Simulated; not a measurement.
# LiCoF2, RPBE: a self-consistent calculation at fixed positions

Program: an electronic-structure code (development build), plane waves with its own PAW datasets. The cell is a known structure type with other elements put in, then strained and with its atoms displaced. It was generated, and needn't be a real material.

## Input

Lengths are in Å, energies in eV and positions fractional. Keys for the starting density, mixing and convergence are left out.

```yaml
crystal:
  lattice:
    - [1.532752, 2.575586, 0.052965]
    - [-1.449396, 2.52746, -0.074439]
    - [0.184201, -1.721645, 5.05846]
  atoms:
    - { symbol: Li, position: [0.010796, 0.071454, 0.975908] }
    - { symbol: Co, position: [0.490539, 0.563225, 0.494424] }
    - { symbol: F, position: [0.108842, 0.372853, 0.727454] }
    - { symbol: F, position: [0.772631, 0.791582, 0.282768] }
kpoints:
  mp_grid: { grid: [7, 7, 4], shift: [0.5, 0.0, 0.0] }
magnetization:
  spin_polarized: false
scf:
  occupations: { method: gaussian, width: 0.0652 }
  lower_state_search: "off"
hamiltonian:
  pseudopotentials: { kind: paw }
  xc: rpbe
basis:
  ecutwfc: 420
```

## Result

- Free energy: -6955.7987 eV per cell, -1738.9497 eV per atom (its zero depends on the PAW datasets)
- Energy extrapolated to zero smearing: -6955.7880 eV per cell
- Valence electrons: 34
- k-points at the start of the run: 99
- Spin: not polarised

Electrons near each atom are the smooth valence density's integral over a sphere (radii in Å: Li 1.40, Co 1.39, F 0.96). The spheres may overlap, only waves up to 11 Å⁻¹ are summed, and the values aren't ionic charges.

| Atom | Electrons |
|---|---|
| Li 1 | 3.08 |
| Co 2 | 16.99 |
| F 3 | 6.78 |
| F 4 | 6.76 |

Long-wave Fourier components of the smooth valence density, as its integral over the cell times exp(-iG·r), in electrons:

| h k l | d, Å | Re | Im |
|---|---|---|---|
| 0 0 1 | 5.037 | -15.0 | -0.09 |
| 1 0 0 | 2.599 | -5.43 | 0.97 |
| 1 1 -1 | 2.519 | -10.2 | 3.24 |
| 0 0 2 | 2.519 | 3.83 | 1.91 |
| 0 1 0 | 2.467 | -11.1 | 4.87 |
| 0 1 -1 | 2.459 | 3.92 | -1.61 |
| 1 0 -1 | 2.413 | 4.63 | -3.61 |
| 1 1 0 | 2.409 | 2.92 | -3.22 |
| 1 0 1 | 2.218 | 18.6 | 3.42 |
| 1 1 -2 | 2.124 | 18.8 | -5.84 |
| 0 1 1 | 2.032 | 17.5 | -8.10 |
| 0 1 -2 | 2.019 | -3.60 | 1.42 |
| 1 1 1 | 1.939 | -4.55 | 1.74 |
| 1 0 -2 | 1.910 | -9.16 | -0.99 |

This state isn't known to be the ground state.
